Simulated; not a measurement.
# HgNi, PBE0: a self-consistent calculation at fixed positions

Program: an electronic-structure code (development build), plane waves with its own PAW datasets. The cell is a known structure type with other elements put in, at an estimated volume. It was generated, and needn't be a real material.

## Input

Lengths are in Å, energies in eV and positions fractional. Keys for the starting density, mixing and convergence are left out.

```yaml
crystal:
  lattice:
    - [2.88085598, 0.0, 0.0]
    - [0.0, 2.88085598, 0.0]
    - [0.0, 0.0, 3.70894447]
  atoms:
    - { symbol: Hg, position: [0.0, 0.0, 0.0], spin: 0.0 }
    - { symbol: Ni, position: [0.5, 0.5, 0.5], spin: 2.0 }
kpoints:
  mp_grid: { grid: [6, 6, 5], shift: [0, 0, 0] }
magnetization:
  spin_polarized: true
scf:
  occupations: { method: fermi_dirac }
hamiltonian:
  pseudopotentials: { kind: paw }
  xc: pbe0
basis:
  ecutwfc: 420
```

## Result

- Free energy: -19651.4442 eV per cell, -9825.7221 eV per atom (its zero depends on the PAW datasets)
- Energy extrapolated to zero smearing: -19651.4427 eV per cell
- Valence electrons: 38
- k-points at the start of the run: 30
- Spin: collinear
- Total spin moment of the cell: about 0.9 μB

Electrons near each atom are the smooth valence density's integral over a sphere (radii in Å: Hg 1.40, Ni 1.38). The spheres may overlap, only waves up to 11 Å⁻¹ are summed, and the values aren't ionic charges. The spin moments are the program's own, from other spheres that don't overlap.

| Atom | Electrons | Spin moment, μB |
|---|---|---|
| Hg 1 | 18.74 | -0.01 |
| Ni 2 | 17.41 | 0.95 |

Long-wave Fourier components of the smooth valence density, as its integral over the cell times exp(-iG·r), in electrons:

| h k l | d, Å | Re | Im |
|---|---|---|---|
| 0 0 1 | 3.709 | -0.31 | 0.00 |
| 0 1 0 | 2.881 | -1.32 | 0.00 |
| 1 0 0 | 2.881 | -1.32 | 0.00 |
| 0 1 1 | 2.275 | 20.9 | 0.00 |
| 0 1 -1 | 2.275 | 20.9 | 0.00 |
| 1 0 1 | 2.275 | 20.9 | 0.00 |
| 1 0 -1 | 2.275 | 20.9 | 0.00 |
| 1 1 0 | 2.037 | 18.7 | 0.00 |
| 1 -1 0 | 2.037 | 18.7 | 0.00 |
| 0 0 2 | 1.855 | 16.5 | 0.00 |
| 1 1 1 | 1.786 | -3.21 | 0.00 |
| 1 1 -1 | 1.786 | -3.19 | 0.00 |
| 1 -1 1 | 1.786 | -3.19 | 0.00 |
| 1 -1 -1 | 1.786 | -3.21 | 0.00 |

This state isn't known to be the ground state.
